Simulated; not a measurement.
# F10K4Sb2, PBE: a self-consistent calculation at fixed positions

Program: an electronic-structure code (development build), plane waves with its own PAW datasets. The cell is a slab in vacuum. It was generated, and needn't be a real material.

## Input

Lengths are in Å, energies in eV and positions fractional. Keys for the starting density, mixing and convergence are left out.

```yaml
crystal:
  lattice:
    - [6.507343, 0.0, 0.0]
    - [-0.159699, -7.383831, 0.0]
    - [0.0, 0.0, 19.76546852]
  atoms:
    - { symbol: F, position: [0.026216, 0.831663, 0.40246849] }
    - { symbol: F, position: [0.516585, 0.384436, 0.49613221] }
    - { symbol: F, position: [0.949566, 0.543002, 0.6218679] }
    - { symbol: F, position: [0.454933, 0.023643, 0.56076652] }
    - { symbol: F, position: [0.959209, 0.382284, 0.4995409] }
    - { symbol: F, position: [0.465154, 0.830296, 0.40436002] }
    - { symbol: F, position: [0.00735, 0.020813, 0.5607476] }
    - { symbol: F, position: [0.494538, 0.532524, 0.62189258] }
    - { symbol: K, position: [0.73547, 0.975881, 0.47100432] }
    - { symbol: K, position: [0.242924, 0.246433, 0.42764245] }
    - { symbol: K, position: [0.737055, 0.521798, 0.37968465] }
    - { symbol: K, position: [0.231032, 0.695586, 0.52210671] }
    - { symbol: Sb, position: [0.727094, 0.425197, 0.56695284] }
    - { symbol: Sb, position: [0.235852, 0.123336, 0.61420143] }
    - { symbol: F, position: [0.728369, 0.677555, 0.52222519] }
    - { symbol: F, position: [0.24717, 0.539745, 0.37810742] }
kpoints:
  mp_grid: { grid: [3, 3, 1], shift: [0.5, 0.5, 0.0] }
magnetization:
  spin_polarized: false
scf:
  occupations: { method: fermi_dirac }
hamiltonian:
  pseudopotentials: { kind: paw }
  xc: pbe
basis:
  ecutwfc: 420
efield:
  axis: 3
  dipole_correction: true
```

## Result

- Free energy: -27209.5184 eV per cell, -1700.5949 eV per atom (its zero depends on the PAW datasets)
- Energy extrapolated to zero smearing: -27209.3357 eV per cell
- Valence electrons: 136
- k-points at the start of the run: 5
- Spin: not polarised

Electrons near each atom are the smooth valence density's integral over a sphere (radii in Å: F 0.96, K 1.40, Sb 1.40). The spheres may overlap, only waves up to 11 Å⁻¹ are summed, and the values aren't ionic charges.

| Atom | Electrons |
|---|---|
| F 1 | 6.57 |
| F 2 | 6.75 |
| F 3 | 6.70 |
| F 4 | 6.71 |
| F 5 | 6.72 |
| F 6 | 6.58 |
| F 7 | 6.70 |
| F 8 | 6.69 |
| K 9 | 7.91 |
| K 10 | 7.88 |
| K 11 | 7.78 |
| K 12 | 7.80 |
| Sb 13 | 13.43 |
| Sb 14 | 13.11 |
| F 15 | 6.71 |
| F 16 | 6.57 |

Long-wave Fourier components of the smooth valence density, as the integral over the cell of the density times exp(-iG·r), in electrons:

| h k l | d, Å | Re | Im |
|---|---|---|---|
| 0 0 1 | 19.765 | -117 | 8.18 |
| 0 0 2 | 9.883 | 68.6 | -13.5 |
| 0 1 0 | 7.384 | -17.9 | -0.87 |
| 0 1 1 | 6.917 | 24.2 | 2.10 |
| 0 1 -1 | 6.917 | 2.96 | 0.33 |
| 0 0 3 | 6.588 | -15.2 | 14.9 |
| 1 0 0 | 6.506 | -1.73 | -0.84 |
| 1 0 1 | 6.180 | 1.20 | -1.69 |
| 1 0 -1 | 6.180 | 2.21 | -2.06 |
| 0 1 2 | 5.915 | -19.5 | -2.14 |
| 0 1 -2 | 5.915 | 12.0 | -1.85 |
| 1 0 2 | 5.434 | 0.86 | 8.17 |
| 1 0 -2 | 5.434 | -4.08 | 8.55 |
| 0 0 4 | 4.941 | -20.6 | -13.6 |

This state isn't known to be the ground state.
